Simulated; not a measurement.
# Nb4Se8Ga, PBEsol: a self-consistent calculation at fixed positions

Program: an electronic-structure code (development build), plane waves with its own PAW datasets. The cell matches entry 1008802 of the Crystallography Open Database, at 1.004 times its volume per atom.

## Input

Lengths are in Å, energies in eV and positions fractional. Keys for the starting density, mixing and convergence are left out.

```yaml
crystal:
  lattice:
    - [0.0, 5.216237, 5.216237]
    - [5.216237, 0.0, 5.216237]
    - [5.216237, 5.216237, 0.0]
  atoms:
    - { symbol: Nb, position: [0.3969, 0.3969, 0.3969] }
    - { symbol: Nb, position: [0.8093, 0.3969, 0.3969] }
    - { symbol: Nb, position: [0.3969, 0.3969, 0.8093] }
    - { symbol: Nb, position: [0.3969, 0.8093, 0.3969] }
    - { symbol: Se, position: [0.6357, 0.6357, 0.6357] }
    - { symbol: Se, position: [0.0929, 0.6357, 0.6357] }
    - { symbol: Se, position: [0.6357, 0.6357, 0.0929] }
    - { symbol: Se, position: [0.6357, 0.0929, 0.6357] }
    - { symbol: Se, position: [0.1344, 0.1344, 0.1344] }
    - { symbol: Se, position: [0.5968, 0.1344, 0.1344] }
    - { symbol: Se, position: [0.1344, 0.1344, 0.5968] }
    - { symbol: Se, position: [0.1344, 0.5968, 0.1344] }
    - { symbol: Ga, position: [0.0, 0.0, 0.0] }
kpoints:
  mp_grid: { grid: [3, 3, 3], shift: [0.0, 0.0, 0.0] }
magnetization:
  spin_polarized: false
scf:
  occupations: { method: fermi_dirac }
  lower_state_search: "off"
hamiltonian:
  pseudopotentials: { kind: paw }
  xc: pbesol
basis:
  ecutwfc: 420
```

## Result

- Free energy: -65129.6954 eV per cell, -5009.9766 eV per atom (its zero depends on the PAW datasets)
- Energy extrapolated to zero smearing: -65129.5917 eV per cell
- Valence electrons: 193
- k-points at the start of the run: 4
- Spin: not polarised

Electrons near each atom are the smooth valence density's integral over a sphere (radii in Å: Nb 1.40, Se 1.40, Ga 1.40). The spheres may overlap, only waves up to 11 Å⁻¹ are summed, and the values aren't ionic charges.

| Atom | Electrons |
|---|---|
| Nb 1 | 11.40 |
| Nb 2 | 11.40 |
| Nb 3 | 11.40 |
| Nb 4 | 11.40 |
| Se 5 | 15.19 |
| Se 6 | 15.19 |
| Se 7 | 15.19 |
| Se 8 | 15.19 |
| Se 9 | 15.11 |
| Se 10 | 15.11 |
| Se 11 | 15.11 |
| Se 12 | 15.11 |
| Ga 13 | 12.15 |

Long-wave Fourier components of the smooth valence density, as its integral over the cell times exp(-iG·r), in electrons:

| h k l | d, Å | Re | Im |
|---|---|---|---|
| 0 0 1 | 6.023 | -9.92 | -8.91 |
| 0 1 0 | 6.023 | -9.92 | -8.91 |
| 1 0 0 | 6.023 | -9.92 | -8.91 |
| 1 1 1 | 6.023 | -9.92 | 8.91 |
| 0 1 1 | 5.216 | 8.42 | 0.00 |
| 1 0 1 | 5.216 | 8.42 | 0.00 |
| 1 1 0 | 5.216 | 8.42 | 0.00 |
| 0 1 -1 | 3.688 | 13.8 | 0.00 |
| 1 0 -1 | 3.688 | 13.8 | 0.00 |
| 1 1 2 | 3.688 | 13.8 | 0.00 |
| 1 -1 0 | 3.688 | 13.8 | 0.00 |
| 1 2 1 | 3.688 | 13.8 | 0.00 |
| 2 1 1 | 3.688 | 13.8 | 0.00 |
| 0 1 2 | 3.146 | 15.7 | -9.92 |

This state isn't known to be the ground state.
